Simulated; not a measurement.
# Sc, PBE: a self-consistent calculation at fixed positions

Program: an electronic-structure code (development build), plane waves with its own PAW datasets. The system is an isolated atom, molecule or cluster in a periodic box.

## Input

Lengths are in Å, energies in eV and positions fractional. Keys for the starting density, mixing and convergence are left out.

```yaml
crystal:
  lattice:
    - [10.798343, 0.0, 0.0]
    - [0.0, 8.497723, 0.0]
    - [0.0, 0.0, 9.695514]
  atoms:
    - { symbol: Sc, position: [0.947228, 0.04359, 0.198101] }
kpoints:
  mp_grid: { grid: [1, 1, 1], shift: [0.0, 0.0, 0.0] }
magnetization:
  spin_polarized: false
scf:
  occupations: { method: methfessel_paxton, width: 0.2305 }
  lower_state_search: "off"
hamiltonian:
  pseudopotentials: { kind: paw }
  xc: pbe
basis:
  ecutwfc: 420
```

## Result

- Free energy: -2131.3908 eV per cell, -2131.3908 eV per atom (its zero depends on the PAW datasets)
- Energy extrapolated to zero smearing: -2131.3768 eV per cell
- Valence electrons: 11
- k-points at the start of the run: 1
- Spin: not polarised

Electrons near each atom are the smooth valence density's integral over a sphere (radii in Å: Sc 1.40). The spheres may overlap, only waves up to 11 Å⁻¹ are summed, and the values aren't ionic charges.

| Atom | Electrons |
|---|---|
| Sc 1 | 9.18 |

Long-wave Fourier components of the smooth valence density, as its integral over the cell times exp(-iG·r), in electrons:

| h k l | d, Å | Re | Im |
|---|---|---|---|
| 1 0 0 | 10.798 | 9.72 | 3.35 |
| 0 0 1 | 9.695 | 3.24 | -9.59 |
| 0 1 0 | 8.498 | 9.51 | -2.67 |
| 1 0 1 | 7.214 | 5.83 | -7.55 |
| 1 0 -1 | 7.214 | -0.05 | 9.55 |
| 1 1 0 | 6.678 | 9.32 | 0.54 |
| 1 -1 0 | 6.678 | 7.68 | 5.31 |
| 0 1 1 | 6.391 | 0.48 | -9.20 |
| 0 1 -1 | 6.391 | 5.20 | 7.61 |
| 1 1 1 | 5.500 | 3.28 | -8.12 |
| 1 1 -1 | 5.500 | 2.32 | 8.45 |
| 1 -1 1 | 5.500 | 7.03 | -5.23 |
| 1 -1 -1 | 5.500 | -2.42 | 8.42 |
| 2 0 0 | 5.399 | 6.89 | 5.38 |

This state isn't known to be the ground state.
